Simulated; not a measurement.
# Ni2VB, a composed functional: a self-consistent calculation at fixed positions

Program: an electronic-structure code (development build), plane waves with its own PAW datasets. The cell is a known structure type with other elements put in, then strained and with its atoms displaced. It was generated, and needn't be a real material.

## Input

Lengths are in Å, energies in eV and positions fractional. Keys for the starting density, mixing and convergence are left out.

```yaml
crystal:
  lattice:
    - [0.004073, 2.762391, 2.764593]
    - [2.745283, 0.007148, 2.761519]
    - [2.734322, 2.748356, 0.018109]
  atoms:
    - { symbol: Ni, position: [0.255837, 0.259521, 0.25302] }
    - { symbol: Ni, position: [0.740955, 0.739712, 0.75199] }
    - { symbol: V, position: [0.485688, 0.526105, 0.501249] }
    - { symbol: B, position: [0.995633, 0.99437, 0.998821] }
kpoints:
  mp_grid: { grid: [3, 3, 3], shift: [0, 0, 0] }
magnetization:
  spin_polarized: false
scf:
  occupations: { method: fermi_dirac }
hamiltonian:
  pseudopotentials: { kind: paw }
  xc: { preset: r2scan0, exx: 0.169 }
basis:
  ecutwfc: 500
```

## Result

The hybrid ran on the mesh above. Its free energy and density were then corrected to a 6×6×6 mesh, by adding the change that an r2SCAN run showed between the two meshes.

- Free energy: -14757.9449 eV per cell, -3689.4862 eV per atom (its zero depends on the PAW datasets)
- Valence electrons: 52
- k-points at the start of the run: 14
- Spin: not polarised

Electrons near each atom are the smooth valence density's integral over a sphere (radii in Å: Ni 1.38, V 1.40, B 1.15). The spheres may overlap, only waves up to 11 Å⁻¹ are summed, and the values aren't ionic charges.

| Atom | Electrons |
|---|---|
| Ni 1 | 18.20 |
| Ni 2 | 18.20 |
| V 3 | 12.54 |
| B 4 | 2.57 |

Long-wave Fourier components of the smooth valence density, as its integral over the cell times exp(-iG·r), in electrons:

| h k l | d, Å | Re | Im |
|---|---|---|---|
| 1 1 1 | 3.184 | -4.00 | 0.81 |
| 1 0 0 | 3.178 | -8.47 | -0.76 |
| 0 1 0 | 3.173 | -8.83 | 1.47 |
| 0 0 1 | 3.156 | -7.26 | 0.08 |
| 1 1 0 | 2.754 | -17.2 | -0.84 |
| 1 0 1 | 2.752 | -17.3 | 0.84 |
| 0 1 1 | 2.738 | -17.4 | -0.94 |
| 2 1 1 | 1.954 | 26.1 | 0.22 |
| 1 2 1 | 1.947 | 25.8 | -1.29 |
| 1 -1 0 | 1.943 | 26.1 | 1.51 |
| 0 1 -1 | 1.939 | 26.1 | -0.46 |
| 1 1 2 | 1.938 | 26.0 | -0.84 |
| 1 0 -1 | 1.936 | 26.1 | 1.06 |
| 2 2 1 | 1.665 | -8.09 | 0.67 |

This state isn't known to be the ground state.
